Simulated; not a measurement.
# C4La2B4, PBE: a self-consistent calculation at fixed positions

Program: an electronic-structure code (development build), plane waves with its own PAW datasets. The cell is strained, with displaced atoms. It was generated, and needn't be a real material.

## Input

Lengths are in Å, energies in eV and positions fractional. Keys for the starting density, mixing and convergence are left out.

```yaml
crystal:
  lattice:
    - [3.762441, -0.011287, 0.076506]
    - [-0.011287, 3.654793, 0.165756]
    - [0.158619, 0.343661, 7.8621]
  atoms:
    - { symbol: C, position: [0.164474, 0.515321, 0.236469] }
    - { symbol: C, position: [0.488113, 0.842446, 0.761821] }
    - { symbol: C, position: [0.825838, 0.522269, 0.256568] }
    - { symbol: C, position: [0.517239, 0.176585, 0.737992] }
    - { symbol: La, position: [0.990127, 0.976023, 0.992487] }
    - { symbol: La, position: [0.001402, 0.994834, 0.503832] }
    - { symbol: B, position: [0.490597, 0.227832, 0.248321] }
    - { symbol: B, position: [0.220437, 0.498091, 0.762936] }
    - { symbol: B, position: [0.481081, 0.771772, 0.24126] }
    - { symbol: B, position: [0.718643, 0.512485, 0.751649] }
kpoints:
  mp_grid: { grid: [5, 5, 3], shift: [0.0, 0.0, 0.5] }
magnetization:
  spin_polarized: false
scf:
  occupations: { method: fermi_dirac, width: 0.0227 }
  lower_state_search: "off"
hamiltonian:
  pseudopotentials: { kind: paw }
  xc: pbe
basis:
  ecutwfc: 420
```

## Result

- Free energy: -14127.3730 eV per cell, -1412.7373 eV per atom (its zero depends on the PAW datasets)
- Energy extrapolated to zero smearing: -14127.3695 eV per cell
- Valence electrons: 50
- k-points at the start of the run: 38
- Spin: not polarised

Electrons near each atom are the smooth valence density's integral over a sphere (radii in Å: C 1.06, La 1.40, B 1.15). The spheres may overlap, only waves up to 11 Å⁻¹ are summed, and the values aren't ionic charges.

| Atom | Electrons |
|---|---|
| C 1 | 4.80 |
| C 2 | 4.97 |
| C 3 | 4.69 |
| C 4 | 4.96 |
| La 5 | 8.47 |
| La 6 | 8.40 |
| B 7 | 3.51 |
| B 8 | 3.49 |
| B 9 | 3.80 |
| B 10 | 3.96 |

Long-wave Fourier components of the smooth valence density, as its integral over the cell times exp(-iG·r), in electrons:

| h k l | d, Å | Re | Im |
|---|---|---|---|
| 0 0 1 | 7.833 | 0.58 | 0.65 |
| 0 0 2 | 3.917 | -7.54 | 0.12 |
| 1 0 0 | 3.760 | 4.63 | 0.16 |
| 0 1 0 | 3.644 | 4.86 | 1.62 |
| 1 0 1 | 3.445 | -0.36 | -4.23 |
| 0 1 1 | 3.423 | 0.37 | 5.37 |
| 1 0 -1 | 3.337 | 0.34 | 3.87 |
| 0 1 -1 | 3.197 | -0.88 | -3.18 |
| 0 1 2 | 2.795 | 10.9 | 0.26 |
| 1 0 2 | 2.770 | 11.4 | 0.48 |
| 1 0 -2 | 2.659 | 11.1 | -0.06 |
| 1 -1 0 | 2.628 | 1.43 | -0.82 |
| 0 0 3 | 2.611 | -0.78 | 0.71 |
| 1 1 0 | 2.605 | 1.76 | 0.96 |

This state isn't known to be the ground state.
